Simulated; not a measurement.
# Sr2BiO2Cl2, RPBE: a self-consistent calculation at fixed positions

Program: an electronic-structure code (development build), plane waves with its own PAW datasets. The cell is a known structure type with other elements put in, at an estimated volume. It was generated, and needn't be a real material.

## Input

Lengths are in Å, energies in eV and positions fractional. Keys for the starting density, mixing and convergence are left out.

```yaml
crystal:
  lattice:
    - [0.0, 4.188486, 0.0]
    - [4.188486, 0.0, 0.0]
    - [2.094243, 2.094243, -8.2284]
  atoms:
    - { symbol: Sr, position: [0.3922, 0.3922, 0.2156] }
    - { symbol: Sr, position: [0.6078, 0.6078, 0.7844] }
    - { symbol: Bi, position: [0.0, 0.0, 0.0] }
    - { symbol: O, position: [0.5, 0.0, 0.0] }
    - { symbol: O, position: [0.0, 0.5, 0.0] }
    - { symbol: Cl, position: [0.1832, 0.1832, 0.6336] }
    - { symbol: Cl, position: [0.8168, 0.8168, 0.3664] }
kpoints:
  mp_grid: { grid: [5, 5, 3], shift: [0.0, 0.0, 0.0] }
magnetization:
  spin_polarized: false
scf:
  occupations: { method: fermi_dirac }
  lower_state_search: "off"
hamiltonian:
  pseudopotentials: { kind: paw }
  xc: rpbe
basis:
  ecutwfc: 420
```

## Result

- Free energy: -22824.5737 eV per cell, -3260.6534 eV per atom (its zero depends on the PAW datasets)
- Energy extrapolated to zero smearing: -22824.5579 eV per cell
- Valence electrons: 61
- k-points at the start of the run: 24
- Spin: not polarised

Electrons near each atom are the smooth valence density's integral over a sphere (radii in Å: Sr 1.40, Bi 1.40, O 0.95, Cl 1.28). The spheres may overlap, only waves up to 11 Å⁻¹ are summed, and the values aren't ionic charges.

| Atom | Electrons |
|---|---|
| Sr 1 | 8.00 |
| Sr 2 | 8.00 |
| Bi 3 | 13.36 |
| O 4 | 5.77 |
| O 5 | 5.77 |
| Cl 6 | 6.25 |
| Cl 7 | 6.25 |

Long-wave Fourier components of the smooth valence density, as its integral over the cell times exp(-iG·r), in electrons:

| h k l | d, Å | Re | Im |
|---|---|---|---|
| 0 0 1 | 8.228 | 20.4 | 0.00 |
| 0 0 2 | 4.114 | 8.55 | 0.00 |
| 0 1 0 | 4.059 | 4.69 | 0.00 |
| 0 1 1 | 4.059 | 4.69 | 0.00 |
| 1 0 0 | 4.059 | 4.69 | 0.00 |
| 1 0 1 | 4.059 | 4.69 | 0.00 |
| 0 1 2 | 3.329 | 5.59 | 0.00 |
| 0 1 -1 | 3.329 | 5.59 | 0.00 |
| 1 0 2 | 3.329 | 5.59 | 0.00 |
| 1 0 -1 | 3.329 | 5.59 | 0.00 |
| 1 1 1 | 2.962 | 15.0 | 0.00 |
| 1 -1 0 | 2.962 | 15.0 | 0.00 |
| 1 1 0 | 2.787 | -3.73 | 0.00 |
| 1 1 2 | 2.787 | -3.73 | 0.00 |

This state isn't known to be the ground state.
